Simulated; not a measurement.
# NaRb7F4, a composed functional: a self-consistent calculation at fixed positions

Program: an electronic-structure code (development build), plane waves with its own PAW datasets. The system is an isolated atom, molecule or cluster in a periodic box.

## Input

Lengths are in Å, energies in eV and positions fractional. Keys for the starting density, mixing and convergence are left out.

```yaml
crystal:
  lattice:
    - [17.251625, 0.0, 0.0]
    - [0.0, 17.205819, 0.0]
    - [0.0, 0.0, 17.895874]
  atoms:
    - { symbol: Na, position: [0.501848922, 0.493010549, 0.499890342] }
    - { symbol: Rb, position: [0.385202734, 0.328280898, 0.501718906] }
    - { symbol: Rb, position: [0.460919423, 0.436216266, 0.315622557] }
    - { symbol: Rb, position: [0.618593062, 0.671719102, 0.497537737] }
    - { symbol: Rb, position: [0.327409257, 0.531882489, 0.596216086] }
    - { symbol: Rb, position: [0.540294364, 0.54797182, 0.684377443] }
    - { symbol: F, position: [0.467317235, 0.603071305, 0.547868895] }
    - { symbol: F, position: [0.461082493, 0.436371227, 0.5982301] }
    - { symbol: Rb, position: [0.672590743, 0.463321559, 0.402358216] }
    - { symbol: F, position: [0.615876869, 0.500880697, 0.545803131] }
    - { symbol: Rb, position: [0.605241439, 0.344711769, 0.583651757] }
    - { symbol: F, position: [0.540743116, 0.557742072, 0.399845677] }
kpoints:
  mp_grid: { grid: [1, 1, 1], shift: [0.0, 0.0, 0.0] }
magnetization:
  spin_polarized: false
scf:
  occupations: { method: fermi_dirac, width: 0.0126 }
  lower_state_search: "off"
hamiltonian:
  pseudopotentials: { kind: paw }
  xc: { exchange: pbe, correlation: lyp }
basis:
  ecutwfc: 420
```

## Result

- Free energy: -27600.3723 eV per cell, -2300.0310 eV per atom (its zero depends on the PAW datasets)
- Energy extrapolated to zero smearing: -27600.3566 eV per cell
- Valence electrons: 100
- k-points at the start of the run: 1
- Spin: not polarised

Electrons near each atom are the smooth valence density's integral over a sphere (radii in Å: Na 1.40, Rb 1.40, F 0.96). The spheres may overlap, only waves up to 11 Å⁻¹ are summed, and the values aren't ionic charges.

| Atom | Electrons |
|---|---|
| Na 1 | 8.63 |
| Rb 2 | 7.43 |
| Rb 3 | 7.42 |
| Rb 4 | 7.41 |
| Rb 5 | 7.42 |
| Rb 6 | 7.42 |
| F 7 | 6.65 |
| F 8 | 6.67 |
| Rb 9 | 7.43 |
| F 10 | 6.67 |
| Rb 11 | 7.42 |
| F 12 | 6.65 |

Long-wave Fourier components of the smooth valence density, as its integral over the cell times exp(-iG·r), in electrons:

| h k l | d, Å | Re | Im |
|---|---|---|---|
| 0 0 1 | 17.896 | -80.0 | 8.17 |
| 1 0 0 | 17.252 | -79.3 | 8.92 |
| 0 1 0 | 17.206 | -80.9 | -4.64 |
| 1 0 1 | 12.420 | 66.1 | -14.4 |
| 1 0 -1 | 12.420 | 59.4 | -1.16 |
| 0 1 1 | 12.403 | 61.5 | -3.00 |
| 0 1 -1 | 12.403 | 65.3 | 9.19 |
| 1 1 0 | 12.182 | 60.3 | -3.90 |
| 1 -1 0 | 12.182 | 69.0 | -9.68 |
| 1 1 1 | 10.071 | -48.5 | 11.6 |
| 1 1 -1 | 10.071 | -43.2 | -2.97 |
| 1 -1 1 | 10.071 | -59.9 | 10.4 |
| 1 -1 -1 | 10.071 | -48.9 | 5.03 |
| 0 0 2 | 8.948 | 39.3 | -14.3 |

This state isn't known to be the ground state.
